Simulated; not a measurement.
# CrS2, RPBE +U: a self-consistent calculation at fixed positions

Program: an electronic-structure code (development build), plane waves with its own PAW datasets. The cell is a crystal's, with a point defect. It was generated, and needn't be a real material.

## Input

Lengths are in Å, energies in eV and positions fractional. Keys for the starting density, mixing and convergence are left out.

```yaml
crystal:
  lattice:
    - [1.894407, 3.277646, -0.000182]
    - [-1.895546, 3.278303, 0.001307]
    - [-0.002259, -2.184165, 6.715367]
  atoms:
    - { symbol: Cr, position: [0.995477, 0.011994, 0.990633] }
    - { symbol: S, position: [0.207564, 0.239424, 0.689916] }
    - { symbol: S, position: [0.73596, 0.755681, 0.274578] }
kpoints:
  mp_grid: { grid: [6, 6, 3], shift: [0.5, 0.5, 0.5] }
magnetization:
  spin_polarized: false
scf:
  occupations: { method: gaussian, width: 0.013 }
  lower_state_search: "off"
hamiltonian:
  pseudopotentials: { kind: paw }
  xc: rpbe
  hubbard:
    projectors: all-electron-ortho-atomic
    sites: [{ species: Cr, l: d, u_eff: 3.94 }]
basis:
  ecutwfc: 420
```

## Result

- Free energy: -5186.3233 eV per cell, -1728.7744 eV per atom (its zero depends on the PAW datasets)
- Energy extrapolated to zero smearing: -5186.3232 eV per cell
- Valence electrons: 26
- k-points at the start of the run: 54
- Spin: not polarised

Electrons near each atom are the smooth valence density's integral over a sphere (radii in Å: Cr 1.40, S 1.32). The spheres may overlap, only waves up to 11 Å⁻¹ are summed, and the values aren't ionic charges.

| Atom | Electrons |
|---|---|
| Cr 1 | 12.45 |
| S 2 | 4.88 |
| S 3 | 4.91 |

Eigenvalues of the Hubbard occupation matrices (for one spin):

- Cr 1 3d: 0.04 0.10 0.34 0.83 0.98

Long-wave Fourier components of the smooth valence density, as the integral over the cell of the density times exp(-iG·r), in electrons:

| h k l | d, Å | Re | Im |
|---|---|---|---|
| 0 0 1 | 6.716 | 9.86 | 0.43 |
| 0 0 2 | 3.358 | 4.61 | -0.02 |
| 0 1 0 | 3.239 | 9.88 | -0.72 |
| 1 0 0 | 3.238 | 10.1 | 0.36 |
| 1 1 -1 | 3.235 | 10.3 | -0.98 |
| 1 0 -1 | 3.120 | 4.14 | -0.64 |
| 0 1 -1 | 3.119 | 4.06 | -0.76 |
| 1 1 0 | 3.117 | 4.15 | -1.51 |
| 0 1 1 | 2.751 | 12.7 | 0.35 |
| 1 0 1 | 2.748 | 12.5 | 1.89 |
| 1 1 -2 | 2.747 | 12.5 | -1.55 |
| 1 0 -2 | 2.545 | 9.67 | -0.81 |
| 0 1 -2 | 2.543 | 9.65 | -1.91 |
| 1 1 1 | 2.543 | 9.52 | 0.48 |

A later search on this cell and these settings reached a lower state, so the state above isn't the ground state. Spin polarisation was switched off, and a magnetic state may lie much lower.
